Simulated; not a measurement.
# O8Mo2Cu2, r2SCAN with spin-orbit coupling: a self-consistent calculation at fixed positions

Program: an electronic-structure code (development build), plane waves with its own PAW datasets. The cell is strained, with displaced atoms. It was generated, and needn't be a real material.

## Input

Lengths are in Å, energies in eV and positions fractional. Keys for the starting density, mixing and convergence are left out.

```yaml
crystal:
  lattice:
    - [4.905655, -0.277535, -0.108813]
    - [-0.509951, 4.749673, -0.087375]
    - [-1.088529, 0.007067, 6.079966]
  atoms:
    - { symbol: O, position: [0.796374, 0.56987, 0.373419] }
    - { symbol: O, position: [0.185096, 0.438229, 0.612461] }
    - { symbol: Mo, position: [0.045762, 0.262144, 0.329917] }
    - { symbol: Mo, position: [0.947396, 0.745847, 0.679742] }
    - { symbol: O, position: [0.224549, 0.927092, 0.419309] }
    - { symbol: O, position: [0.759968, 0.032566, 0.59239] }
    - { symbol: Cu, position: [0.453985, 0.244863, 0.849735] }
    - { symbol: Cu, position: [0.532053, 0.777197, 0.169776] }
    - { symbol: O, position: [0.242264, 0.41063, 0.14819] }
    - { symbol: O, position: [0.744625, 0.545772, 0.840926] }
    - { symbol: O, position: [0.741231, 0.109101, 0.115112] }
    - { symbol: O, position: [0.264361, 0.905993, 0.878271] }
kpoints:
  mp_grid: { grid: [4, 4, 3], shift: [0.5, 0.0, 0.0] }
magnetization:
  noncollinear: true
  spin_orbit: true
scf:
  occupations: { method: fermi_dirac, width: 0.0341 }
hamiltonian:
  pseudopotentials: { kind: paw_fr }
  xc: r2scan
basis:
  ecutwfc: 500
```

## Result

- Free energy: -27727.9036 eV per cell, -2310.6586 eV per atom (its zero depends on the PAW datasets)
- Energy extrapolated to zero smearing: -27727.8952 eV per cell
- Valence electrons: 114
- k-points at the start of the run: 24
- Spin: spinor wavefunctions, with every site's spin moment under 0.01 μB

Electrons near each atom are the smooth valence density's integral over a sphere (radii in Å: O 0.95, Mo 1.40, Cu 1.40). The spheres may overlap, only waves up to 11 Å⁻¹ are summed, and the values aren't ionic charges.

| Atom | Electrons |
|---|---|
| O 1 | 5.71 |
| O 2 | 5.76 |
| Mo 3 | 13.82 |
| Mo 4 | 13.91 |
| O 5 | 5.59 |
| O 6 | 5.69 |
| Cu 7 | 19.15 |
| Cu 8 | 18.79 |
| O 9 | 5.81 |
| O 10 | 5.82 |
| O 11 | 5.79 |
| O 12 | 5.82 |

Long-wave Fourier components of the smooth valence density, as the integral over the cell of the density times exp(-iG·r), in electrons:

| h k l | d, Å | Re | Im |
|---|---|---|---|
| 0 0 1 | 6.052 | 4.94 | -0.47 |
| 1 0 0 | 4.752 | -8.37 | -0.69 |
| 0 1 0 | 4.712 | 1.57 | -0.38 |
| 1 0 -1 | 4.164 | -30.3 | -1.98 |
| 0 1 -1 | 3.776 | -5.72 | -2.45 |
| 0 1 1 | 3.663 | 8.82 | -4.67 |
| 1 -1 0 | 3.662 | 4.97 | 0.31 |
| 1 0 1 | 3.420 | -25.2 | 0.04 |
| 1 -1 -1 | 3.330 | -40.1 | -4.64 |
| 1 1 0 | 3.100 | -16.8 | -0.32 |
| 0 0 2 | 3.026 | -18.8 | 1.60 |
| 1 -1 1 | 2.967 | 36.8 | 0.54 |
| 1 1 -1 | 2.945 | 31.5 | -0.02 |
| 1 0 -2 | 2.821 | -5.30 | -0.87 |

A later search on this cell and these settings reached a state 42 meV per atom lower, so the state above isn't the ground state.
